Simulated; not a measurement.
# Cd2As7P, LDA with spin-orbit coupling: a self-consistent calculation at fixed positions

Program: an electronic-structure code (development build), plane waves with its own PAW datasets. The cell is a crystal's, with a point defect. It was generated, and needn't be a real material.

## Input

Lengths are in Å, energies in eV and positions fractional. Keys for the starting density, mixing and convergence are left out.

```yaml
crystal:
  lattice:
    - [5.599116, 0.069948, 0.029971]
    - [0.068887, 5.564379, -0.00529]
    - [1.381987, 0.009027, 8.008569]
  atoms:
    - { symbol: Cd, position: [0.01754, 0.022739, 0.00393] }
    - { symbol: Cd, position: [0.003086, 0.537619, 0.514215] }
    - { symbol: As, position: [0.236666, 0.257866, 0.796205] }
    - { symbol: As, position: [0.789574, 0.794374, 0.760473] }
    - { symbol: As, position: [0.740589, 0.702425, 0.243931] }
    - { symbol: As, position: [0.238172, 0.178652, 0.245171] }
    - { symbol: As, position: [0.393999, 0.935883, 0.400569] }
    - { symbol: As, position: [0.613808, 0.374836, 0.076059] }
    - { symbol: P, position: [0.595947, 0.110397, 0.593041] }
    - { symbol: As, position: [0.395375, 0.558817, 0.929312] }
kpoints:
  mp_grid: { grid: [3, 3, 3], shift: [0.0, 0.5, 0.5] }
magnetization:
  noncollinear: true
  spin_orbit: true
scf:
  occupations: { method: fermi_dirac, width: 0.0604 }
hamiltonian:
  pseudopotentials: { kind: paw_fr }
  xc: lda
total_charge: 1
basis:
  ecutwfc: 420
```

## Result

- Free energy: -50387.9912 eV per cell, -5038.7991 eV per atom (its zero depends on the PAW datasets)
- Energy extrapolated to zero smearing: -50387.9604 eV per cell
- Valence electrons: 149
- k-points at the start of the run: 14
- Spin: spinor wavefunctions, with every site's spin moment under 0.01 μB

Electrons near each atom are the smooth valence density's integral over a sphere (radii in Å: Cd 1.40, As 1.40, P 1.39). The spheres may overlap, only waves up to 11 Å⁻¹ are summed, and the values aren't ionic charges.

| Atom | Electrons |
|---|---|
| Cd 1 | 18.84 |
| Cd 2 | 18.60 |
| As 3 | 14.21 |
| As 4 | 13.81 |
| As 5 | 13.89 |
| As 6 | 14.21 |
| As 7 | 14.35 |
| As 8 | 14.30 |
| P 9 | 4.26 |
| As 10 | 14.35 |

Long-wave Fourier components of the smooth valence density, as its integral over the cell times exp(-iG·r), in electrons:

| h k l | d, Å | Re | Im |
|---|---|---|---|
| 0 0 1 | 8.001 | 16.1 | -5.63 |
| 0 1 0 | 5.563 | -1.54 | 0.11 |
| 1 0 0 | 5.511 | 5.91 | -8.03 |
| 1 0 1 | 4.963 | -5.35 | 10.3 |
| 0 1 -1 | 4.572 | 4.95 | -7.81 |
| 0 1 1 | 4.563 | 1.49 | -21.8 |
| 1 0 -1 | 4.207 | -7.90 | -8.04 |
| 0 0 2 | 4.000 | 5.26 | 10.9 |
| 1 1 0 | 3.965 | -26.2 | -7.90 |
| 1 -1 0 | 3.868 | 38.2 | -12.8 |
| 1 1 1 | 3.743 | 26.2 | 2.41 |
| 1 -1 1 | 3.665 | 32.0 | 11.2 |
| 1 0 2 | 3.547 | 35.3 | -14.0 |
| 1 1 -1 | 3.389 | 69.3 | 1.67 |

This state isn't known to be the ground state.
